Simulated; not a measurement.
# HAs3, r2SCAN: a self-consistent calculation at fixed positions

Program: an electronic-structure code (development build), plane waves with its own PAW datasets. The cell is a known structure type with other elements put in, then strained and with its atoms displaced. It was generated, and needn't be a real material.

## Input

Lengths are in Å, energies in eV and positions fractional. Keys for the starting density, mixing and convergence are left out.

```yaml
crystal:
  lattice:
    - [4.085581, -0.038606, -0.080708]
    - [-0.038606, 4.081779, -0.019625]
    - [-0.080708, -0.019625, 4.142057]
  atoms:
    - { symbol: H, position: [0.972881, 0.007446, 0.960442] }
    - { symbol: As, position: [0.002018, 0.446633, 0.510291] }
    - { symbol: As, position: [0.55013, 0.939748, 0.524888] }
    - { symbol: As, position: [0.53725, 0.486316, 0.042988] }
kpoints:
  mp_grid: { grid: [5, 5, 4], shift: [0.0, 0.5, 0.0] }
magnetization:
  spin_polarized: false
scf:
  occupations: { method: fermi_dirac }
  lower_state_search: "off"
hamiltonian:
  pseudopotentials: { kind: paw }
  xc: r2scan
basis:
  ecutwfc: 500
```

## Result

- Free energy: -14606.0854 eV per cell, -3651.5214 eV per atom (its zero depends on the PAW datasets)
- Energy extrapolated to zero smearing: -14606.0459 eV per cell
- Valence electrons: 46
- k-points at the start of the run: 51
- Spin: not polarised

Electrons near each atom are the smooth valence density's integral over a sphere (radii in Å: H 0.66, As 1.40). The spheres may overlap, only waves up to 11 Å⁻¹ are summed, and the values aren't ionic charges.

| Atom | Electrons |
|---|---|
| H 1 | 0.50 |
| As 2 | 13.80 |
| As 3 | 13.79 |
| As 4 | 13.78 |

Long-wave Fourier components of the smooth valence density, as its integral over the cell times exp(-iG·r), in electrons:

| h k l | d, Å | Re | Im |
|---|---|---|---|
| 0 0 1 | 4.139 | -11.3 | -0.36 |
| 1 0 0 | 4.083 | -10.0 | 6.35 |
| 0 1 0 | 4.081 | -11.1 | -0.57 |
| 1 0 -1 | 2.966 | -9.35 | -2.51 |
| 0 1 -1 | 2.921 | -7.96 | -4.80 |
| 1 -1 0 | 2.914 | -6.81 | 6.67 |
| 0 1 1 | 2.892 | -9.05 | 2.39 |
| 1 1 0 | 2.859 | -8.62 | -5.05 |
| 1 0 1 | 2.851 | -8.89 | 1.26 |
| 1 -1 -1 | 2.407 | 24.4 | -7.13 |
| 1 1 -1 | 2.392 | 24.9 | 5.98 |
| 1 -1 1 | 2.360 | 20.5 | -14.0 |
| 1 1 1 | 2.315 | 24.0 | -1.82 |
| 0 0 2 | 2.070 | 21.0 | -6.83 |

This state isn't known to be the ground state.
